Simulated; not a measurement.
# Mn2Bi2, a composed functional: a self-consistent calculation at fixed positions

Program: an electronic-structure code (development build), plane waves with its own PAW datasets. The cell matches entry 9008899 of the Crystallography Open Database, at 1.042 times its volume per atom.

## Input

Lengths are in Å, energies in eV and positions fractional. Keys for the starting density, mixing and convergence are left out.

```yaml
crystal:
  lattice:
    - [4.359052, 0.0, 0.0]
    - [-2.179526, 3.775051, 0.0]
    - [0.0, 0.0, 6.204046]
  atoms:
    - { symbol: Mn, position: [0.0, 0.0, 0.0] }
    - { symbol: Mn, position: [0.0, 0.0, 0.5] }
    - { symbol: Bi, position: [0.33333, 0.66667, 0.25] }
    - { symbol: Bi, position: [0.66666, 0.33333, 0.75] }
kpoints:
  mp_grid: { grid: [3, 3, 2], shift: [0, 0, 0] }
magnetization:
  spin_polarized: false
scf:
  occupations: { method: fermi_dirac }
hamiltonian:
  pseudopotentials: { kind: paw }
  xc:
    exchange: pbe
    correlation: pbe
    exx: { coeff: 0.218, omega: 0.29 }
basis:
  ecutwfc: 420
```

## Result

The hybrid ran on the mesh above. Its free energy and density were then corrected to a 5×5×3 mesh, by adding the change that a PBE run showed between the two meshes.

- Free energy: -32588.6208 eV per cell, -8147.1552 eV per atom (its zero depends on the PAW datasets)
- Valence electrons: 60
- k-points at the start of the run: 6
- Spin: not polarised

Electrons near each atom are the smooth valence density's integral over a sphere (radii in Å: Mn 1.40, Bi 1.40). The spheres may overlap, only waves up to 11 Å⁻¹ are summed, and the values aren't ionic charges.

| Atom | Electrons |
|---|---|
| Mn 1 | 14.04 |
| Mn 2 | 14.04 |
| Bi 3 | 12.82 |
| Bi 4 | 12.82 |

Long-wave Fourier components of the smooth valence density, as its integral over the cell times exp(-iG·r), in electrons:

| h k l | d, Å | Re | Im |
|---|---|---|---|
| 0 1 0 | 3.775 | 13.6 | 0.00 |
| 1 0 0 | 3.775 | 13.6 | 0.00 |
| 1 -1 0 | 3.775 | 13.6 | 0.00 |
| 0 1 1 | 3.225 | 14.7 | 0.00 |
| 0 1 -1 | 3.225 | -14.7 | 0.00 |
| 1 0 1 | 3.225 | -14.7 | 0.00 |
| 1 0 -1 | 3.225 | 14.7 | 0.00 |
| 1 -1 1 | 3.225 | 14.7 | 0.00 |
| 1 -1 -1 | 3.225 | -14.7 | 0.00 |
| 0 0 2 | 3.102 | 4.74 | 0.00 |
| 0 1 2 | 2.397 | 23.5 | 0.00 |
| 0 1 -2 | 2.397 | 23.5 | 0.00 |
| 1 0 2 | 2.397 | 23.5 | 0.00 |
| 1 0 -2 | 2.397 | 23.5 | 0.00 |

This state isn't known to be the ground state.
